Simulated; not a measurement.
# NaO2Cu, PBE0: a self-consistent calculation at fixed positions

Program: an electronic-structure code (development build), plane waves with its own PAW datasets. The cell is strained, with displaced atoms. It was generated, and needn't be a real material.

## Input

Lengths are in Å, energies in eV and positions fractional. Keys for the starting density, mixing and convergence are left out.

```yaml
crystal:
  lattice:
    - [-0.004105, 2.763589, -0.002374]
    - [3.177854, -1.38654, -0.000794]
    - [-0.052564, 1.386406, -5.267591]
  atoms:
    - { symbol: Na, position: [0.552284, 0.470284, 0.483796] }
    - { symbol: O, position: [0.347717, 0.870194, 0.201219] }
    - { symbol: O, position: [0.64512, 0.094365, 0.787117] }
    - { symbol: Cu, position: [0.995134, 0.071783, 0.035071], spin: 1.0 }
kpoints:
  mp_grid: { grid: [4, 3, 2], shift: [0, 0, 0] }
magnetization:
  spin_polarized: true
scf:
  occupations: { method: fermi_dirac }
hamiltonian:
  pseudopotentials: { kind: paw }
  xc: pbe0
basis:
  ecutwfc: 420
```

## Result

The hybrid ran on the mesh above. Its free energy and density were then corrected to a 7×6×4 mesh, by adding the change that a PBE run showed between the two meshes.

- Free energy: -9243.3400 eV per cell, -2310.8350 eV per atom (its zero depends on the PAW datasets)
- Valence electrons: 40
- k-points at the start of the run: 14
- Spin: collinear, with every site's spin moment under 0.01 μB

Electrons near each atom are the smooth valence density's integral over a sphere (radii in Å: Na 1.40, O 0.95, Cu 1.40). The spheres may overlap, only waves up to 11 Å⁻¹ are summed, and the values aren't ionic charges.

| Atom | Electrons |
|---|---|
| Na 1 | 8.41 |
| O 2 | 5.81 |
| O 3 | 5.62 |
| Cu 4 | 19.98 |

Long-wave Fourier components of the smooth valence density, as its integral over the cell times exp(-iG·r), in electrons:

| h k l | d, Å | Re | Im |
|---|---|---|---|
| 0 0 1 | 5.266 | 11.7 | -4.36 |
| 0 1 0 | 3.176 | 13.6 | -6.84 |
| 0 1 -1 | 2.730 | 16.2 | -2.78 |
| 0 1 1 | 2.709 | 23.6 | -5.71 |
| 0 0 2 | 2.633 | 11.3 | -4.99 |
| 1 -1 1 | 2.469 | 3.33 | 6.07 |
| 1 -1 0 | 2.463 | 9.36 | 3.69 |
| 1 0 0 | 2.462 | 2.69 | 2.22 |
| 1 0 1 | 2.460 | 11.6 | -4.23 |
| 1 -1 2 | 2.061 | 21.4 | -1.27 |
| 1 0 -1 | 2.055 | 20.1 | 0.52 |
| 1 0 2 | 2.051 | 5.86 | -3.89 |
| 1 -1 -1 | 2.051 | 4.17 | 10.6 |
| 0 1 -2 | 2.036 | 0.09 | -0.27 |

This state isn't known to be the ground state.
